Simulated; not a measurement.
# P4W2, r2SCAN: a self-consistent calculation at fixed positions

Program: an electronic-structure code (development build), plane waves with its own PAW datasets. The cell is a crystal's, with a point defect. It was generated, and needn't be a real material.

## Input

Lengths are in Å, energies in eV and positions fractional. Keys for the starting density, mixing and convergence are left out.

```yaml
crystal:
  lattice:
    - [0.000446, 3.190586, -0.01043]
    - [4.312909, -1.594694, -0.01039]
    - [-0.573291, 1.616631, -6.557237]
  atoms:
    - { symbol: P, position: [0.128449, 0.240362, 0.947695] }
    - { symbol: W, position: [0.81977, 0.764002, 0.010153] }
    - { symbol: P, position: [0.630587, 0.732586, 0.576079] }
    - { symbol: P, position: [0.375182, 0.218322, 0.412214] }
    - { symbol: P, position: [0.84571, 0.38881, 0.69821] }
    - { symbol: W, position: [0.145816, 0.675363, 0.327162] }
kpoints:
  mp_grid: { grid: [6, 4, 3], shift: [0.0, 0.5, 0.5] }
magnetization:
  spin_polarized: false
scf:
  occupations: { method: methfessel_paxton, width: 0.024 }
  lower_state_search: "off"
hamiltonian:
  pseudopotentials: { kind: paw }
  xc: r2scan
basis:
  ecutwfc: 500
```

## Result

- Free energy: -23826.2679 eV per cell, -3971.0447 eV per atom (its zero depends on the PAW datasets)
- Energy extrapolated to zero smearing: -23826.2678 eV per cell
- Valence electrons: 48
- k-points at the start of the run: 36
- Spin: not polarised

Electrons near each atom are the smooth valence density's integral over a sphere (radii in Å: P 1.39, W 1.40). The spheres may overlap, only waves up to 11 Å⁻¹ are summed, and the values aren't ionic charges.

| Atom | Electrons |
|---|---|
| P 1 | 5.09 |
| W 2 | 12.72 |
| P 3 | 5.43 |
| P 4 | 4.85 |
| P 5 | 5.03 |
| W 6 | 13.06 |

Long-wave Fourier components of the smooth valence density, as its integral over the cell times exp(-iG·r), in electrons:

| h k l | d, Å | Re | Im |
|---|---|---|---|
| 0 0 1 | 6.554 | 1.97 | -6.64 |
| 0 1 0 | 4.298 | -5.36 | 14.1 |
| 0 1 -1 | 3.740 | -4.32 | 1.74 |
| 0 1 1 | 3.464 | 10.4 | 4.43 |
| 0 0 2 | 3.277 | 5.57 | 5.81 |
| 1 -1 1 | 2.938 | 7.34 | 4.50 |
| 1 0 0 | 2.932 | 7.23 | 1.03 |
| 1 0 1 | 2.902 | -2.86 | 4.66 |
| 1 -1 0 | 2.893 | 1.60 | -3.58 |
| 0 1 -2 | 2.718 | 4.53 | 4.40 |
| 1 -1 2 | 2.509 | 12.3 | -5.09 |
| 0 1 2 | 2.507 | 1.23 | 1.24 |
| 1 0 -1 | 2.495 | 7.57 | 8.66 |
| 1 0 2 | 2.443 | 6.32 | 9.04 |

This state isn't known to be the ground state.
